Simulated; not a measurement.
# Sr4Hg2Mo2O12, LDA: a self-consistent calculation at fixed positions

Program: an electronic-structure code (development build), plane waves with its own PAW datasets. The cell is a slab in vacuum. It was generated, and needn't be a real material.

## Input

Lengths are in Å, energies in eV and positions fractional. Keys for the starting density, mixing and convergence are left out.

```yaml
crystal:
  lattice:
    - [5.69775, 0.0, 0.0]
    - [2.836417, -4.931767, 0.0]
    - [0.0, 0.0, 24.00962365]
  atoms:
    - { symbol: Sr, position: [0.159176, 0.116231, 0.3815928] }
    - { symbol: Sr, position: [0.754608, 0.818319, 0.56816515] }
    - { symbol: Sr, position: [0.462313, 0.449979, 0.47381217] }
    - { symbol: Sr, position: [0.103188, 0.132943, 0.66936193] }
    - { symbol: Hg, position: [0.794296, 0.81719, 0.42606008] }
    - { symbol: Hg, position: [0.447066, 0.461225, 0.61905737] }
    - { symbol: Mo, position: [0.445449, 0.461854, 0.32378891] }
    - { symbol: Mo, position: [0.104016, 0.154034, 0.52905824] }
    - { symbol: O, position: [0.44077, 0.950334, 0.47368893] }
    - { symbol: O, position: [0.098324, 0.616054, 0.67437667] }
    - { symbol: O, position: [0.157138, 0.639535, 0.38172587] }
    - { symbol: O, position: [0.745233, 0.327928, 0.56973879] }
    - { symbol: O, position: [0.002582, 0.910993, 0.48304411] }
    - { symbol: O, position: [0.588263, 0.624376, 0.67621109] }
    - { symbol: O, position: [0.921599, 0.431242, 0.4738604] }
    - { symbol: O, position: [0.565181, 0.092655, 0.65380508] }
    - { symbol: O, position: [0.568889, 0.677569, 0.37042999] }
    - { symbol: O, position: [0.234785, 0.350039, 0.56172682] }
    - { symbol: O, position: [0.671974, 0.146141, 0.37612437] }
    - { symbol: O, position: [0.311753, 0.854767, 0.57017284] }
kpoints:
  mp_grid: { grid: [4, 4, 1], shift: [0.5, 0.5, 0.0] }
magnetization:
  spin_polarized: false
scf:
  occupations: { method: fermi_dirac }
hamiltonian:
  pseudopotentials: { kind: paw }
  xc: lda
basis:
  ecutwfc: 420
```

## Result

- Free energy: -57165.3853 eV per cell, -2858.2693 eV per atom (its zero depends on the PAW datasets)
- Energy extrapolated to zero smearing: -57165.1293 eV per cell
- Valence electrons: 180
- k-points at the start of the run: 8
- Spin: not polarised

Electrons near each atom are the smooth valence density's integral over a sphere (radii in Å: Sr 1.40, Hg 1.40, Mo 1.40, O 0.95). The spheres may overlap, only waves up to 11 Å⁻¹ are summed, and the values aren't ionic charges.

| Atom | Electrons |
|---|---|
| Sr 1 | 8.04 |
| Sr 2 | 8.09 |
| Sr 3 | 8.04 |
| Sr 4 | 7.96 |
| Hg 5 | 19.07 |
| Hg 6 | 19.23 |
| Mo 7 | 12.62 |
| Mo 8 | 13.78 |
| O 9 | 5.64 |
| O 10 | 5.36 |
| O 11 | 5.62 |
| O 12 | 5.75 |
| O 13 | 5.67 |
| O 14 | 5.41 |
| O 15 | 5.68 |
| O 16 | 5.50 |
| O 17 | 5.56 |
| O 18 | 5.76 |
| O 19 | 5.61 |
| O 20 | 5.74 |

Long-wave Fourier components of the smooth valence density, as its integral over the cell times exp(-iG·r), in electrons:

| h k l | d, Å | Re | Im |
|---|---|---|---|
| 0 0 1 | 24.010 | -138 | 7.01 |
| 0 0 2 | 12.005 | 48.1 | -6.05 |
| 0 0 3 | 8.003 | 22.1 | -2.13 |
| 0 0 4 | 6.002 | -35.4 | 8.45 |
| 1 0 0 | 4.939 | -16.3 | -4.32 |
| 0 1 0 | 4.932 | -11.0 | 1.06 |
| 1 1 0 | 4.928 | 9.70 | 7.74 |
| 1 0 1 | 4.838 | 14.3 | 0.03 |
| 1 0 -1 | 4.838 | -0.63 | 1.50 |
| 0 1 1 | 4.831 | 10.6 | -4.85 |
| 0 1 -1 | 4.831 | -5.85 | 2.04 |
| 1 1 1 | 4.828 | 3.91 | -2.11 |
| 1 1 -1 | 4.828 | -9.52 | -5.12 |
| 0 0 5 | 4.802 | 10.7 | -5.51 |

This state isn't known to be the ground state.
